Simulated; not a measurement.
# MoIrRh6, PBE: a self-consistent calculation at fixed positions

Program: an electronic-structure code (development build), plane waves with its own PAW datasets. The cell is a crystal's, with a point defect. It was generated, and needn't be a real material.

## Input

Lengths are in Å, energies in eV and positions fractional. Keys for the starting density, mixing and convergence are left out.

```yaml
crystal:
  lattice:
    - [2.721203, 4.666506, -0.016465]
    - [-2.758959, 4.688304, -0.025083]
    - [0.006871, -0.019125, 4.336133]
  atoms:
    - { symbol: Mo, position: [0.325267, 0.356629, 0.283726] }
    - { symbol: Ir, position: [0.656361, 0.66045, 0.788926] }
    - { symbol: Rh, position: [0.819195, 0.860785, 0.239763] }
    - { symbol: Rh, position: [0.168698, 0.667446, 0.759116] }
    - { symbol: Rh, position: [0.369146, 0.83058, 0.236227] }
    - { symbol: Rh, position: [0.172904, 0.151675, 0.754913] }
    - { symbol: Rh, position: [0.81833, 0.373233, 0.251118] }
    - { symbol: Rh, position: [0.663036, 0.197308, 0.761569] }
kpoints:
  mp_grid: { grid: [4, 4, 4], shift: [0.0, 0.5, 0.5] }
magnetization:
  spin_polarized: false
scf:
  occupations: { method: fermi_dirac, width: 0.0256 }
  lower_state_search: "off"
hamiltonian:
  pseudopotentials: { kind: paw }
  xc: pbe
basis:
  ecutwfc: 420
```

## Result

- Free energy: -55308.1527 eV per cell, -6913.5191 eV per atom (its zero depends on the PAW datasets)
- Energy extrapolated to zero smearing: -55308.1375 eV per cell
- Valence electrons: 133
- k-points at the start of the run: 32
- Spin: not polarised

Electrons near each atom are the smooth valence density's integral over a sphere (radii in Å: Mo 1.40, Ir 1.40, Rh 1.40). The spheres may overlap, only waves up to 11 Å⁻¹ are summed, and the values aren't ionic charges.

| Atom | Electrons |
|---|---|
| Mo 1 | 12.80 |
| Ir 2 | 16.33 |
| Rh 3 | 16.51 |
| Rh 4 | 16.54 |
| Rh 5 | 16.73 |
| Rh 6 | 16.48 |
| Rh 7 | 16.67 |
| Rh 8 | 16.58 |

Long-wave Fourier components of the smooth valence density, as its integral over the cell times exp(-iG·r), in electrons:

| h k l | d, Å | Re | Im |
|---|---|---|---|
| 0 1 0 | 4.745 | -2.24 | 3.46 |
| 1 0 0 | 4.712 | -4.14 | 4.15 |
| 1 1 0 | 4.677 | 3.20 | -5.91 |
| 0 0 1 | 4.336 | 5.06 | 2.54 |
| 0 1 -1 | 3.212 | -4.68 | 5.17 |
| 1 1 -1 | 3.194 | 2.97 | -7.52 |
| 1 0 -1 | 3.193 | -7.75 | 2.28 |
| 0 1 1 | 3.189 | 6.36 | 3.80 |
| 1 0 1 | 3.188 | 5.80 | 4.44 |
| 1 1 1 | 3.166 | -2.30 | 1.05 |
| 1 -1 0 | 2.740 | -3.21 | -0.16 |
| 1 2 0 | 2.720 | -3.65 | -0.58 |
| 2 1 0 | 2.701 | -2.90 | 5.56 |
| 0 2 0 | 2.373 | -24.3 | 2.24 |

This state isn't known to be the ground state.
